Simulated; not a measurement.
# ScP, BLYP: a self-consistent calculation at fixed positions

Program: an electronic-structure code (development build), plane waves with its own PAW datasets. The cell is a known structure type with other elements put in, then strained and with its atoms displaced. It was generated, and needn't be a real material.

## Input

Lengths are in Å, energies in eV and positions fractional. Keys for the starting density, mixing and convergence are left out.

```yaml
crystal:
  lattice:
    - [0.02935, 2.746818, 2.758259]
    - [2.757475, -0.025347, 2.812956]
    - [2.696454, 2.740494, 0.035674]
  atoms:
    - { symbol: Sc, position: [0.026766, 0.937577, 0.053169] }
    - { symbol: P, position: [0.432958, 0.442392, 0.593159] }
kpoints:
  mp_grid: { grid: [6, 6, 6], shift: [0.5, 0.0, 0.0] }
magnetization:
  spin_polarized: false
scf:
  occupations: { method: fermi_dirac }
  lower_state_search: "off"
hamiltonian:
  pseudopotentials: { kind: paw }
  xc: blyp
basis:
  ecutwfc: 420
```

## Result

- Free energy: -2904.4017 eV per cell, -1452.2008 eV per atom (its zero depends on the PAW datasets)
- Energy extrapolated to zero smearing: -2904.4007 eV per cell
- Valence electrons: 16
- k-points at the start of the run: 108
- Spin: not polarised

Electrons near each atom are the smooth valence density's integral over a sphere (radii in Å: Sc 1.40, P 1.39). The spheres may overlap, only waves up to 11 Å⁻¹ are summed, and the values aren't ionic charges.

| Atom | Electrons |
|---|---|
| Sc 1 | 9.52 |
| P 2 | 4.64 |

Long-wave Fourier components of the smooth valence density, as the integral over the cell of the density times exp(-iG·r), in electrons:

| h k l | d, Å | Re | Im |
|---|---|---|---|
| 0 1 0 | 3.224 | 4.12 | 1.78 |
| 1 1 1 | 3.185 | 4.49 | -1.17 |
| 1 0 0 | 3.140 | 4.58 | -2.00 |
| 0 0 1 | 3.129 | 4.46 | -0.98 |
| 1 1 0 | 2.767 | 6.79 | 2.40 |
| 1 0 1 | 2.756 | 6.63 | -3.05 |
| 0 1 1 | 2.711 | 7.15 | 0.00 |
| 1 2 1 | 1.969 | 4.02 | 1.24 |
| 0 1 -1 | 1.959 | 3.09 | 2.82 |
| 2 1 1 | 1.946 | 3.97 | -0.93 |
| 1 -1 0 | 1.944 | 3.55 | -2.06 |
| 1 1 2 | 1.922 | 3.66 | -1.73 |
| 1 0 -1 | 1.905 | 3.84 | 0.79 |
| 1 2 0 | 1.685 | 2.56 | 1.93 |

This state isn't known to be the ground state.
